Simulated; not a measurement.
# Tl4S4, r2SCANh: a self-consistent calculation at fixed positions

Program: an electronic-structure code (development build), plane waves with its own PAW datasets. The cell is a known structure type with other elements put in, at an estimated volume. It was generated, and needn't be a real material.

## Input

Lengths are in Å, energies in eV and positions fractional. Keys for the starting density, mixing and convergence are left out.

```yaml
crystal:
  lattice:
    - [-3.858333, 3.858333, 3.367622]
    - [3.858333, -3.858333, 3.367622]
    - [3.858333, 3.858333, -3.367622]
  atoms:
    - { symbol: Tl, position: [0.25, 0.25, 0.0] }
    - { symbol: Tl, position: [0.75, 0.75, 0.0] }
    - { symbol: Tl, position: [0.75, 0.25, 0.5] }
    - { symbol: Tl, position: [0.25, 0.75, 0.5] }
    - { symbol: S, position: [0.679, 0.179, 0.858] }
    - { symbol: S, position: [0.179, 0.321, 0.5] }
    - { symbol: S, position: [0.321, 0.821, 0.142] }
    - { symbol: S, position: [0.821, 0.679, 0.5] }
kpoints:
  mp_grid: { grid: [2, 2, 2], shift: [0, 0, 0] }
magnetization:
  spin_polarized: false
scf:
  occupations: { method: fermi_dirac }
hamiltonian:
  pseudopotentials: { kind: paw }
  xc: r2scanh
basis:
  ecutwfc: 500
```

## Result

The hybrid ran on the mesh above. Its free energy and density were then corrected to a 4×4×4 mesh, by adding the change that an r2SCAN run showed between the two meshes.

- Free energy: -49455.4178 eV per cell, -6181.9272 eV per atom (its zero depends on the PAW datasets)
- Valence electrons: 76
- k-points at the start of the run: 4
- Spin: not polarised

Electrons near each atom are the smooth valence density's integral over a sphere (radii in Å: Tl 1.40, S 1.32). The spheres may overlap, only waves up to 11 Å⁻¹ are summed, and the values aren't ionic charges.

| Atom | Electrons |
|---|---|
| Tl 1 | 11.17 |
| Tl 2 | 11.17 |
| Tl 3 | 11.30 |
| Tl 4 | 11.30 |
| S 5 | 5.24 |
| S 6 | 5.24 |
| S 7 | 5.24 |
| S 8 | 5.24 |

Long-wave Fourier components of the smooth valence density, as its integral over the cell times exp(-iG·r), in electrons:

| h k l | d, Å | Re | Im |
|---|---|---|---|
| 0 0 1 | 5.457 | -3.42 | 0.00 |
| 1 -1 0 | 5.457 | -3.42 | 0.00 |
| 1 -1 1 | 3.858 | 25.2 | 0.00 |
| 1 -1 -1 | 3.858 | 25.2 | 0.00 |
| 1 1 -1 | 3.368 | -18.0 | 0.00 |
| 0 1 1 | 3.071 | 7.74 | 0.00 |
| 0 1 -2 | 3.071 | -7.74 | 0.00 |
| 1 0 1 | 3.071 | -7.74 | 0.00 |
| 1 0 -2 | 3.071 | 7.74 | 0.00 |
| 1 -2 0 | 3.071 | -7.74 | 0.00 |
| 1 -2 1 | 3.071 | 7.74 | 0.00 |
| 2 -1 0 | 3.071 | 7.74 | 0.00 |
| 2 -1 -1 | 3.071 | -7.74 | 0.00 |
| 0 2 -1 | 2.866 | -1.88 | 0.00 |

This state isn't known to be the ground state.
